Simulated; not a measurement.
# B2Se6Y2Zn2, a composed functional: a self-consistent calculation at fixed positions

Program: an electronic-structure code (development build), plane waves with its own PAW datasets. The cell is a known structure type with other elements put in, at an estimated volume. It was generated, and needn't be a real material.

## Input

Lengths are in Å, energies in eV and positions fractional. Keys for the starting density, mixing and convergence are left out.

```yaml
crystal:
  lattice:
    - [3.747608, 0.0, 0.0]
    - [1.873804, -7.15624, 0.0]
    - [0.0, 0.0, -9.890449]
  atoms:
    - { symbol: B, position: [0.74095, 0.5181, 0.75] }
    - { symbol: B, position: [0.25905, 0.4819, 0.25] }
    - { symbol: Se, position: [0.3813, 0.2374, 0.9422] }
    - { symbol: Se, position: [0.6187, 0.7626, 0.4422] }
    - { symbol: Se, position: [0.6187, 0.7626, 0.0578] }
    - { symbol: Se, position: [0.3813, 0.2374, 0.5578] }
    - { symbol: "Y", position: [0.0, 0.0, 0.0] }
    - { symbol: "Y", position: [0.0, 0.0, 0.5] }
    - { symbol: Se, position: [0.05435, 0.8913, 0.75] }
    - { symbol: Se, position: [0.94565, 0.1087, 0.25] }
    - { symbol: Zn, position: [0.45945, 0.0811, 0.75] }
    - { symbol: Zn, position: [0.54055, 0.9189, 0.25] }
kpoints:
  mp_grid: { grid: [5, 3, 2], shift: [0.5, 0.0, 0.5] }
magnetization:
  spin_polarized: false
scf:
  occupations: { method: fermi_dirac }
  lower_state_search: "off"
hamiltonian:
  pseudopotentials: { kind: paw }
  xc: { exchange: r2scan, correlation: pbe }
total_charge: 1
basis:
  ecutwfc: 500
```

## Result

- Free energy: -47554.6251 eV per cell, -3962.8854 eV per atom (its zero depends on the PAW datasets)
- Energy extrapolated to zero smearing: -47554.5296 eV per cell
- Valence electrons: 147
- k-points at the start of the run: 8
- Spin: not polarised

Electrons near each atom are the smooth valence density's integral over a sphere (radii in Å: B 1.15, Se 1.40, Y 1.40, Zn 1.40). The spheres may overlap, only waves up to 11 Å⁻¹ are summed, and the values aren't ionic charges.

| Atom | Electrons |
|---|---|
| B 1 | 1.70 |
| B 2 | 1.70 |
| Se 3 | 15.32 |
| Se 4 | 15.32 |
| Se 5 | 15.32 |
| Se 6 | 15.32 |
| Y 7 | 9.31 |
| Y 8 | 9.31 |
| Se 9 | 15.39 |
| Se 10 | 15.39 |
| Zn 11 | 12.04 |
| Zn 12 | 12.04 |

Long-wave Fourier components of the smooth valence density, as its integral over the cell times exp(-iG·r), in electrons:

| h k l | d, Å | Re | Im |
|---|---|---|---|
| 0 1 0 | 7.156 | 60.8 | 0.00 |
| 0 1 1 | 5.798 | 12.2 | 0.00 |
| 0 1 -1 | 5.798 | -12.2 | 0.00 |
| 0 0 2 | 4.945 | 5.32 | 0.00 |
| 0 1 2 | 4.068 | -16.5 | 0.00 |
| 0 1 -2 | 4.068 | -16.5 | 0.00 |
| 1 0 0 | 3.625 | -18.0 | 0.00 |
| 1 1 0 | 3.625 | -18.0 | 0.00 |
| 0 2 0 | 3.578 | -17.9 | 0.00 |
| 1 0 1 | 3.404 | 21.3 | 0.00 |
| 1 0 -1 | 3.404 | -21.3 | 0.00 |
| 1 1 1 | 3.404 | -21.3 | 0.00 |
| 1 1 -1 | 3.404 | 21.3 | 0.00 |
| 0 2 1 | 3.365 | -4.55 | 0.00 |

This state isn't known to be the ground state.
